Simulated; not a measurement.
# Bi2, HSE06: a self-consistent calculation at fixed positions

Program: an electronic-structure code (development build), plane waves with its own PAW datasets. The cell matches entry 9009656 of the Crystallography Open Database, at 0.975 times its volume per atom.

## Input

Lengths are in Å, energies in eV and positions fractional. Keys for the starting density, mixing and convergence are left out.

```yaml
crystal:
  lattice:
    - [2.247528, 3.892829, 0.0]
    - [-2.247528, 3.892829, 0.0]
    - [-2.247528, 1.297606, 3.899413]
  atoms:
    - { symbol: Bi, position: [0.23407, 0.53186, 0.70221] }
    - { symbol: Bi, position: [0.76593, 0.46814, 0.29779] }
kpoints:
  mp_grid: { grid: [3, 3, 3], shift: [0, 0, 0] }
magnetization:
  spin_polarized: false
scf:
  occupations: { method: fermi_dirac }
hamiltonian:
  pseudopotentials: { kind: paw }
  xc: hse06
basis:
  ecutwfc: 420
```

## Result

The hybrid ran on the mesh above. Its free energy and density were then corrected to a 5×6×5 mesh, by adding the change that a PBE run showed between the two meshes.

- Free energy: -24800.6400 eV per cell, -12400.3200 eV per atom (its zero depends on the PAW datasets)
- Valence electrons: 30
- k-points at the start of the run: 6
- Spin: not polarised

Electrons near each atom are the smooth valence density's integral over a sphere (radii in Å: Bi 1.40). The spheres may overlap, only waves up to 11 Å⁻¹ are summed, and the values aren't ionic charges.

| Atom | Electrons |
|---|---|
| Bi 1 | 12.82 |
| Bi 2 | 12.82 |

Long-wave Fourier components of the smooth valence density, as its integral over the cell times exp(-iG·r), in electrons:

| h k l | d, Å | Re | Im |
|---|---|---|---|
| 0 0 1 | 3.899 | -5.91 | 0.00 |
| 1 1 0 | 3.694 | 1.92 | 0.00 |
| 1 0 0 | 3.694 | 1.92 | 0.00 |
| 0 1 1 | 3.694 | 1.92 | 0.00 |
| 1 1 1 | 3.241 | -16.7 | 0.00 |
| 1 0 -1 | 3.241 | -16.7 | 0.00 |
| 0 1 0 | 3.241 | -16.7 | 0.00 |
| 0 1 2 | 2.338 | 10.5 | 0.00 |
| 1 0 1 | 2.338 | 10.5 | 0.00 |
| 1 1 -1 | 2.338 | 10.5 | 0.00 |
| 1 2 1 | 2.248 | 10.7 | 0.00 |
| 2 1 0 | 2.248 | 10.7 | 0.00 |
| 1 -1 -1 | 2.248 | 10.7 | 0.00 |
| 1 0 -2 | 2.005 | 4.20 | 0.00 |

This state isn't known to be the ground state.
